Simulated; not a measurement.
# Pb2Ti2O6, r2SCAN +U: a self-consistent calculation at fixed positions

Program: an electronic-structure code (development build), plane waves with its own PAW datasets. The cell matches entry 2107526 of the Crystallography Open Database, at 0.995 times its volume per atom.

## Input

Lengths are in Å, energies in eV and positions fractional. Keys for the starting density, mixing and convergence are left out.

```yaml
crystal:
  lattice:
    - [3.93647761, 3.93647761, 0.0]
    - [3.93647761, -3.93647761, 0.0]
    - [0.0, 0.0, 4.03290559]
  atoms:
    - { symbol: Pb, position: [0.0, 0.0, 0.0] }
    - { symbol: Pb, position: [0.5, 0.5, 0.0] }
    - { symbol: Ti, position: [0.0, 0.5, 0.525] }
    - { symbol: Ti, position: [0.5, 0.0, 0.525] }
    - { symbol: O, position: [0.0, 0.5, 0.072] }
    - { symbol: O, position: [0.5, 0.0, 0.072] }
    - { symbol: O, position: [0.25, 0.25, 0.572] }
    - { symbol: O, position: [0.75, 0.75, 0.572] }
    - { symbol: O, position: [0.25, 0.75, 0.572] }
    - { symbol: O, position: [0.75, 0.25, 0.572] }
kpoints:
  mp_grid: { grid: [3, 3, 5], shift: [0.0, 0.0, 0.5] }
magnetization:
  spin_polarized: true
scf:
  occupations: { method: fermi_dirac }
hamiltonian:
  pseudopotentials: { kind: paw }
  xc: r2scan
  hubbard:
    projectors: all-electron-ortho-atomic
    sites: [{ species: Ti, l: d, u: 4.65, j: 0.53 }]
basis:
  ecutwfc: 500
```

## Result

- Free energy: -32264.8298 eV per cell, -3226.4830 eV per atom (its zero depends on the PAW datasets)
- Energy extrapolated to zero smearing: -32264.8298 eV per cell
- Valence electrons: 88
- k-points at the start of the run: 9
- Spin: collinear, with every site's spin moment under 0.01 μB

Electrons near each atom are the smooth valence density's integral over a sphere (radii in Å: Pb 1.40, Ti 1.40, O 0.95). The spheres may overlap, only waves up to 11 Å⁻¹ are summed, and the values aren't ionic charges.

| Atom | Electrons |
|---|---|
| Pb 1 | 11.79 |
| Pb 2 | 11.79 |
| Ti 3 | 11.78 |
| Ti 4 | 11.78 |
| O 5 | 5.75 |
| O 6 | 5.75 |
| O 7 | 5.76 |
| O 8 | 5.76 |
| O 9 | 5.76 |
| O 10 | 5.76 |

Long-wave Fourier components of the smooth valence density, as its integral over the cell times exp(-iG·r), in electrons:

| h k l | d, Å | Re | Im |
|---|---|---|---|
| 0 0 1 | 4.033 | -7.34 | 7.11 |
| 1 1 0 | 3.937 | -8.54 | 0.00 |
| 1 -1 0 | 3.937 | -8.54 | 0.00 |
| 1 1 1 | 2.817 | 19.4 | 1.71 |
| 1 1 -1 | 2.817 | 19.4 | -1.71 |
| 1 -1 1 | 2.817 | 19.4 | 1.71 |
| 1 -1 -1 | 2.817 | 19.4 | -1.71 |
| 0 2 0 | 2.784 | 18.4 | 0.00 |
| 2 0 0 | 2.784 | 18.4 | 0.00 |
| 0 2 1 | 2.291 | 19.3 | -7.87 |
| 0 2 -1 | 2.291 | 19.3 | 7.87 |
| 2 0 1 | 2.291 | 19.3 | -7.87 |
| 2 0 -1 | 2.291 | 19.3 | 7.87 |
| 0 0 2 | 2.017 | 29.3 | -17.7 |

This state isn't known to be the ground state.
